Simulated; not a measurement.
# Ge4Zr2, LDA with spin-orbit coupling: a self-consistent calculation at fixed positions

Program: an electronic-structure code (development build), plane waves with its own PAW datasets. The cell matches entry 2310672 of the Crystallography Open Database, at 0.973 times its volume per atom.

## Input

Lengths are in Å, energies in eV and positions fractional. Keys for the starting density, mixing and convergence are left out.

```yaml
crystal:
  lattice:
    - [3.754331, 0.0, 0.0]
    - [1.877166, -7.418403, 0.0]
    - [0.0, 0.0, -3.725896]
  atoms:
    - { symbol: Ge, position: [0.75, 0.5, 0.75] }
    - { symbol: Ge, position: [0.25, 0.5, 0.25] }
    - { symbol: Zr, position: [0.106, 0.788, 0.75] }
    - { symbol: Zr, position: [0.894, 0.212, 0.25] }
    - { symbol: Ge, position: [0.441, 0.118, 0.75] }
    - { symbol: Ge, position: [0.559, 0.882, 0.25] }
kpoints:
  mp_grid: { grid: [5, 3, 5], shift: [0.0, 0.5, 0.5] }
magnetization:
  noncollinear: true
  spin_orbit: true
scf:
  occupations: { method: fermi_dirac }
hamiltonian:
  pseudopotentials: { kind: paw_fr }
  xc: lda
basis:
  ecutwfc: 420
```

## Result

- Free energy: -25024.0874 eV per cell, -4170.6812 eV per atom (its zero depends on the PAW datasets)
- Energy extrapolated to zero smearing: -25024.0527 eV per cell
- Valence electrons: 80
- k-points at the start of the run: 24
- Spin: spinor wavefunctions, with every site's spin moment under 0.01 μB

Electrons near each atom are the smooth valence density's integral over a sphere (radii in Å: Ge 1.40, Zr 1.40). The spheres may overlap, only waves up to 11 Å⁻¹ are summed, and the values aren't ionic charges.

| Atom | Electrons |
|---|---|
| Ge 1 | 13.19 |
| Ge 2 | 13.19 |
| Zr 3 | 10.20 |
| Zr 4 | 10.20 |
| Ge 5 | 13.25 |
| Ge 6 | 13.25 |

Long-wave Fourier components of the smooth valence density, as its integral over the cell times exp(-iG·r), in electrons:

| h k l | d, Å | Re | Im |
|---|---|---|---|
| 0 1 0 | 7.418 | -1.88 | 0.00 |
| 0 2 0 | 3.709 | 10.3 | 0.00 |
| 1 1 0 | 3.640 | -8.52 | 0.00 |
| 1 0 0 | 3.640 | -8.52 | 0.00 |
| 0 1 1 | 3.329 | 0.95 | 0.00 |
| 0 1 -1 | 3.329 | -0.95 | 0.00 |
| 1 2 0 | 2.990 | -13.5 | 0.00 |
| 1 -1 0 | 2.990 | -13.5 | 0.00 |
| 0 2 1 | 2.629 | 13.3 | 0.00 |
| 0 2 -1 | 2.629 | -13.3 | 0.00 |
| 1 0 1 | 2.604 | -5.27 | 0.00 |
| 1 0 -1 | 2.604 | 5.27 | 0.00 |
| 1 1 1 | 2.604 | 5.27 | 0.00 |
| 1 1 -1 | 2.604 | -5.27 | 0.00 |

This state isn't known to be the ground state.
